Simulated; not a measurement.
# Ga2Se4Co, r2SCAN with spin-orbit coupling: a self-consistent calculation at fixed positions

Program: an electronic-structure code (development build), plane waves with its own PAW datasets. The cell is a known structure type with other elements put in, at an estimated volume. It was generated, and needn't be a real material.

## Input

Lengths are in Å, energies in eV and positions fractional. Keys for the starting density, mixing and convergence are left out.

```yaml
crystal:
  lattice:
    - [0.0, 5.157884, 0.0]
    - [5.157884, 0.0, 0.0]
    - [2.578942, 2.578942, -4.989275]
  atoms:
    - { symbol: Ga, position: [0.75, 0.25, 0.5] }
    - { symbol: Se, position: [0.3738, 0.4384, 0.7104] }
    - { symbol: Se, position: [0.5616, 0.0842, 0.2896] }
    - { symbol: Se, position: [0.9158, 0.8512, 0.7104] }
    - { symbol: Se, position: [0.1488, 0.6262, 0.2896] }
    - { symbol: Ga, position: [0.5, 0.5, 0.0] }
    - { symbol: Co, position: [0.0, 0.0, 0.0], spin: 3, spin_axis: [0.41729, 0.41729, -0.8073] }
kpoints:
  mp_grid: { grid: [4, 4, 4], shift: [0.0, 0.0, 0.0] }
magnetization:
  noncollinear: true
  spin_orbit: true
scf:
  occupations: { method: fermi_dirac }
hamiltonian:
  pseudopotentials: { kind: paw_fr }
  xc: r2scan
basis:
  ecutwfc: 500
```

## Result

- Free energy: -34607.4824 eV per cell, -4943.9261 eV per atom (its zero depends on the PAW datasets)
- Energy extrapolated to zero smearing: -34607.4791 eV per cell
- Valence electrons: 107
- k-points at the start of the run: 64
- Spin: spinor wavefunctions
- Total spin moment of the cell: about (1.2, 1.2, -2.4) μB

Electrons near each atom are the smooth valence density's integral over a sphere (radii in Å: Ga 1.40, Se 1.40, Co 1.39). The spheres may overlap, only waves up to 11 Å⁻¹ are summed, and the values aren't ionic charges. The spin moments are the program's own, under a smooth weight round each atom that overlaps its neighbours', so an atom can show some of a neighbour's spin and they needn't add up to the total.

| Atom | Electrons | Spin moment (x, y, z), μB |
|---|---|---|
| Ga 1 | 12.46 | 0.01, 0.01, -0.02 |
| Se 2 | 15.31 | 0.03, 0.04, -0.07 |
| Se 3 | 15.31 | 0.03, 0.04, -0.07 |
| Se 4 | 15.31 | 0.03, 0.03, -0.07 |
| Se 5 | 15.31 | 0.04, 0.04, -0.07 |
| Ga 6 | 12.64 | 0.01, 0.01, -0.03 |
| Co 7 | 16.43 | 0.94, 0.94, -1.82 |

Long-wave Fourier components of the smooth valence density, as its integral over the cell times exp(-iG·r), in electrons:

| h k l | d, Å | Re | Im |
|---|---|---|---|
| 0 0 1 | 4.989 | 1.49 | 0.00 |
| 0 1 0 | 4.582 | 1.57 | -2.32 |
| 0 1 1 | 4.582 | 1.57 | 2.32 |
| 1 0 0 | 4.582 | 1.57 | 2.32 |
| 1 0 1 | 4.582 | 1.57 | -2.32 |
| 1 1 1 | 3.647 | 11.9 | 0.00 |
| 1 -1 0 | 3.647 | 11.9 | 0.00 |
| 1 1 0 | 2.944 | 30.7 | 40.0 |
| 1 1 2 | 2.944 | 30.7 | -40.0 |
| 1 -1 1 | 2.944 | 30.7 | 40.0 |
| 1 -1 -1 | 2.944 | 30.7 | -40.0 |
| 0 1 2 | 2.795 | 6.01 | -12.0 |
| 0 1 -1 | 2.795 | 6.01 | 12.0 |
| 1 0 2 | 2.795 | 6.01 | 12.0 |

This state isn't known to be the ground state.
